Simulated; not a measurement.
# Cr17Se17, RPBE: a self-consistent calculation at fixed positions

Program: an electronic-structure code (development build), plane waves with its own PAW datasets. The cell is a slab in vacuum. It was generated, and needn't be a real material.

## Input

Lengths are in Å, energies in eV and positions fractional. Keys for the starting density, mixing and convergence are left out.

```yaml
crystal:
  lattice:
    - [3.655031, 0.0, 0.0]
    - [1.831209, 3.170112, 0.0]
    - [0.0, 0.0, 65.05952503]
  atoms:
    - { symbol: Cr, position: [0.113808, 0.130764, 0.13064959] }
    - { symbol: Cr, position: [0.45221, 0.467086, 0.17605507] }
    - { symbol: Cr, position: [0.778656, 0.810501, 0.22136354] }
    - { symbol: Cr, position: [0.10749, 0.169053, 0.26711041] }
    - { symbol: Cr, position: [0.415304, 0.503955, 0.31263762] }
    - { symbol: Cr, position: [0.765994, 0.855498, 0.35914415] }
    - { symbol: Cr, position: [0.085131, 0.20777, 0.40334151] }
    - { symbol: Cr, position: [0.40616, 0.536068, 0.44984072] }
    - { symbol: Cr, position: [0.765932, 0.873424, 0.49384129] }
    - { symbol: Cr, position: [0.083286, 0.216411, 0.54054368] }
    - { symbol: Cr, position: [0.401208, 0.571666, 0.58535975] }
    - { symbol: Cr, position: [0.723386, 0.918823, 0.63032134] }
    - { symbol: Cr, position: [0.06905, 0.264292, 0.67612496] }
    - { symbol: Cr, position: [0.397254, 0.601468, 0.72316873] }
    - { symbol: Cr, position: [0.732784, 0.929031, 0.76744938] }
    - { symbol: Cr, position: [0.038863, 0.283821, 0.81219314] }
    - { symbol: Cr, position: [0.398779, 0.619504, 0.85830428] }
    - { symbol: Se, position: [0.452883, 0.456896, 0.14253867] }
    - { symbol: Se, position: [0.779453, 0.804629, 0.18748104] }
    - { symbol: Se, position: [0.10656, 0.165526, 0.2325012] }
    - { symbol: Se, position: [0.432823, 0.503264, 0.27746187] }
    - { symbol: Se, position: [0.759205, 0.836971, 0.3240041] }
    - { symbol: Se, position: [0.098712, 0.171745, 0.36999442] }
    - { symbol: Se, position: [0.441878, 0.514666, 0.41566625] }
    - { symbol: Se, position: [0.747766, 0.873219, 0.46063424] }
    - { symbol: Se, position: [0.090943, 0.194769, 0.506242] }
    - { symbol: Se, position: [0.414796, 0.554642, 0.55160629] }
    - { symbol: Se, position: [0.747063, 0.886804, 0.5974273] }
    - { symbol: Se, position: [0.06201, 0.253102, 0.64272753] }
    - { symbol: Se, position: [0.419437, 0.57072, 0.68749234] }
    - { symbol: Se, position: [0.728009, 0.92907, 0.73302413] }
    - { symbol: Se, position: [0.061888, 0.269799, 0.77839301] }
    - { symbol: Se, position: [0.394067, 0.614946, 0.82336192] }
    - { symbol: Se, position: [0.727207, 0.95638, 0.86935042] }
kpoints:
  mp_grid: { grid: [6, 6, 1], shift: [0.5, 0.0, 0.0] }
magnetization:
  spin_polarized: false
scf:
  occupations: { method: fermi_dirac }
  lower_state_search: "off"
hamiltonian:
  pseudopotentials: { kind: paw }
  xc: rpbe
efield:
  axis: 3
  dipole_correction: true
basis:
  ecutwfc: 420
```

## Result

- Free energy: -150557.2949 eV per cell, -4428.1557 eV per atom (its zero depends on the PAW datasets)
- Energy extrapolated to zero smearing: -150556.2648 eV per cell
- Valence electrons: 510
- k-points at the start of the run: 18
- Spin: not polarised

Electrons near each atom are the smooth valence density's integral over a sphere (radii in Å: Cr 1.40, Se 1.40). The spheres may overlap, only waves up to 11 Å⁻¹ are summed, and the values aren't ionic charges.

| Atom | Electrons |
|---|---|
| Cr 1 | 13.62 |
| Cr 2 | 14.10 |
| Cr 3 | 14.11 |
| Cr 4 | 14.10 |
| Cr 5 | 13.98 |
| Cr 6 | 14.03 |
| Cr 7 | 14.06 |
| Cr 8 | 14.10 |
| Cr 9 | 14.06 |
| Cr 10 | 14.06 |
| Cr 11 | 14.04 |
| Cr 12 | 14.08 |
| Cr 13 | 14.14 |
| Cr 14 | 14.06 |
| Cr 15 | 14.07 |
| Cr 16 | 14.10 |
| Cr 17 | 13.98 |
| Se 18 | 15.72 |
| Se 19 | 15.72 |
| Se 20 | 15.70 |
| Se 21 | 15.70 |
| Se 22 | 15.65 |
| Se 23 | 15.78 |
| Se 24 | 15.66 |
| Se 25 | 15.79 |
| Se 26 | 15.64 |
| Se 27 | 15.74 |
| Se 28 | 15.74 |
| Se 29 | 15.68 |
| Se 30 | 15.63 |
| Se 31 | 15.76 |
| Se 32 | 15.74 |
| Se 33 | 15.68 |
| Se 34 | 15.45 |

Long-wave Fourier components of the smooth valence density, as the integral over the cell of the density times exp(-iG·r), in electrons:

| h k l | d, Å | Re | Im |
|---|---|---|---|
| 0 0 1 | 65.059 | -138 | 0.87 |
| 0 0 2 | 32.530 | -105 | 0.00 |
| 0 0 3 | 21.686 | -60.9 | 0.12 |
| 0 0 4 | 16.265 | -14.7 | 1.11 |
| 0 0 5 | 13.012 | 20.2 | -0.30 |
| 0 0 6 | 10.843 | 32.6 | 0.09 |
| 0 0 7 | 9.294 | 30.2 | -1.71 |
| 0 0 8 | 8.132 | 17.3 | -1.06 |
| 0 0 9 | 7.229 | -3.73 | -0.85 |
| 0 0 10 | 6.506 | -20.3 | 3.46 |
| 0 0 11 | 5.915 | -23.0 | -0.66 |
| 0 0 12 | 5.422 | -19.3 | 2.78 |
| 0 0 13 | 5.005 | -2.96 | -0.22 |
| 0 0 14 | 4.647 | 10.4 | -2.95 |

This state isn't known to be the ground state. Spin polarisation was switched off, and a magnetic state may lie much lower.
